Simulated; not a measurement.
# In2S6Nb2, PBE: a self-consistent calculation at fixed positions

Program: an electronic-structure code (development build), plane waves with its own PAW datasets. The cell is a known structure type with other elements put in, at an estimated volume. It was generated, and needn't be a real material.

## Input

Lengths are in Å, energies in eV and positions fractional. Keys for the starting density, mixing and convergence are left out.

```yaml
crystal:
  lattice:
    - [3.434591, 0.0, 0.0]
    - [1.717296, -7.153473, 0.0]
    - [0.0, 0.0, -7.884246]
  atoms:
    - { symbol: In, position: [0.998, 0.004, 0.75] }
    - { symbol: In, position: [0.002, 0.996, 0.25] }
    - { symbol: S, position: [0.893, 0.214, 0.015] }
    - { symbol: S, position: [0.107, 0.786, 0.515] }
    - { symbol: S, position: [0.675, 0.65, 0.836] }
    - { symbol: S, position: [0.325, 0.35, 0.336] }
    - { symbol: Nb, position: [0.2621, 0.4758, 0.012] }
    - { symbol: Nb, position: [0.7379, 0.5242, 0.512] }
    - { symbol: S, position: [0.668, 0.664, 0.186] }
    - { symbol: S, position: [0.332, 0.336, 0.686] }
kpoints:
  mp_grid: { grid: [5, 3, 3], shift: [0.0, 0.5, 0.0] }
magnetization:
  spin_polarized: false
scf:
  occupations: { method: fermi_dirac }
  lower_state_search: "off"
hamiltonian:
  pseudopotentials: { kind: paw }
  xc: pbe
basis:
  ecutwfc: 420
```

## Result

- Free energy: -25718.3559 eV per cell, -2571.8356 eV per atom (its zero depends on the PAW datasets)
- Energy extrapolated to zero smearing: -25718.2961 eV per cell
- Valence electrons: 88
- k-points at the start of the run: 16
- Spin: not polarised

Electrons near each atom are the smooth valence density's integral over a sphere (radii in Å: In 1.40, S 1.32, Nb 1.40). The spheres may overlap, only waves up to 11 Å⁻¹ are summed, and the values aren't ionic charges.

| Atom | Electrons |
|---|---|
| In 1 | 11.43 |
| In 2 | 11.43 |
| S 3 | 5.50 |
| S 4 | 5.50 |
| S 5 | 5.38 |
| S 6 | 5.38 |
| Nb 7 | 11.32 |
| Nb 8 | 11.32 |
| S 9 | 5.36 |
| S 10 | 5.36 |

Long-wave Fourier components of the smooth valence density, as its integral over the cell times exp(-iG·r), in electrons:

| h k l | d, Å | Re | Im |
|---|---|---|---|
| 0 1 0 | 7.154 | -8.51 | 0.00 |
| 0 1 1 | 5.298 | 0.32 | -5.12 |
| 0 1 -1 | 5.298 | -0.32 | -5.12 |
| 0 0 2 | 3.942 | -2.67 | -2.74 |
| 0 2 0 | 3.577 | 21.0 | 0.00 |
| 0 1 2 | 3.453 | -26.4 | 1.08 |
| 0 1 -2 | 3.453 | -26.4 | -1.08 |
| 1 0 0 | 3.340 | 14.2 | 0.00 |
| 1 1 0 | 3.340 | 14.2 | 0.00 |
| 0 2 1 | 3.257 | 0.93 | -3.27 |
| 0 2 -1 | 3.257 | -0.93 | -3.27 |
| 1 0 1 | 3.075 | -0.71 | -5.96 |
| 1 0 -1 | 3.075 | 0.71 | -5.96 |
| 1 1 1 | 3.075 | 0.72 | 5.96 |

This state isn't known to be the ground state.
